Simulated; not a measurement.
# Co2Sc4, PBE: a self-consistent calculation at fixed positions

Program: an electronic-structure code (development build), plane waves with its own PAW datasets. The cell is strained, with displaced atoms. It was generated, and needn't be a real material.

## Input

Lengths are in Å, energies in eV and positions fractional. Keys for the starting density, mixing and convergence are left out.

```yaml
crystal:
  lattice:
    - [-3.200354, 3.068909, 2.750559]
    - [3.219717, -3.180271, 2.898945]
    - [3.196327, 3.176244, -2.876966]
  atoms:
    - { symbol: Co, position: [0.231862, 0.221257, 0.96849] }
    - { symbol: Co, position: [0.74838, 0.73117, 0.005656] }
    - { symbol: Sc, position: [0.671661, 0.185003, 0.830912] }
    - { symbol: Sc, position: [0.193035, 0.336632, 0.51512] }
    - { symbol: Sc, position: [0.311142, 0.830066, 0.162232] }
    - { symbol: Sc, position: [0.825667, 0.702803, 0.483848] }
kpoints:
  mp_grid: { grid: [5, 4, 4], shift: [0.5, 0.0, 0.5] }
magnetization:
  spin_polarized: false
scf:
  occupations: { method: fermi_dirac }
  lower_state_search: "off"
hamiltonian:
  pseudopotentials: { kind: paw }
  xc: pbe
basis:
  ecutwfc: 420
```

## Result

- Free energy: -18796.8771 eV per cell, -3132.8128 eV per atom (its zero depends on the PAW datasets)
- Energy extrapolated to zero smearing: -18796.7592 eV per cell
- Valence electrons: 78
- k-points at the start of the run: 40
- Spin: not polarised

Electrons near each atom are the smooth valence density's integral over a sphere (radii in Å: Co 1.39, Sc 1.40). The spheres may overlap, only waves up to 11 Å⁻¹ are summed, and the values aren't ionic charges.

| Atom | Electrons |
|---|---|
| Co 1 | 16.68 |
| Co 2 | 16.72 |
| Sc 3 | 9.62 |
| Sc 4 | 9.60 |
| Sc 5 | 9.61 |
| Sc 6 | 9.67 |

Long-wave Fourier components of the smooth valence density, as its integral over the cell times exp(-iG·r), in electrons:

| h k l | d, Å | Re | Im |
|---|---|---|---|
| 1 -1 0 | 4.476 | 24.1 | -3.59 |
| 0 0 1 | 4.471 | 21.1 | 2.53 |
| 0 1 -1 | 4.273 | -6.39 | -0.21 |
| 0 1 0 | 4.253 | 1.47 | 0.62 |
| 1 0 -1 | 4.224 | -0.68 | 0.82 |
| 1 0 0 | 4.106 | 1.20 | -0.64 |
| 1 -1 -1 | 3.208 | 11.2 | -5.41 |
| 1 -1 1 | 3.121 | 9.17 | -1.66 |
| 1 1 -1 | 2.823 | -0.74 | -5.58 |
| 1 -2 0 | 2.573 | -15.0 | -2.72 |
| 1 0 -2 | 2.558 | 13.0 | 0.13 |
| 1 -2 1 | 2.554 | 13.1 | 3.26 |
| 0 1 -2 | 2.546 | -17.8 | 1.35 |
| 0 1 1 | 2.533 | 19.3 | -0.12 |

This state isn't known to be the ground state.
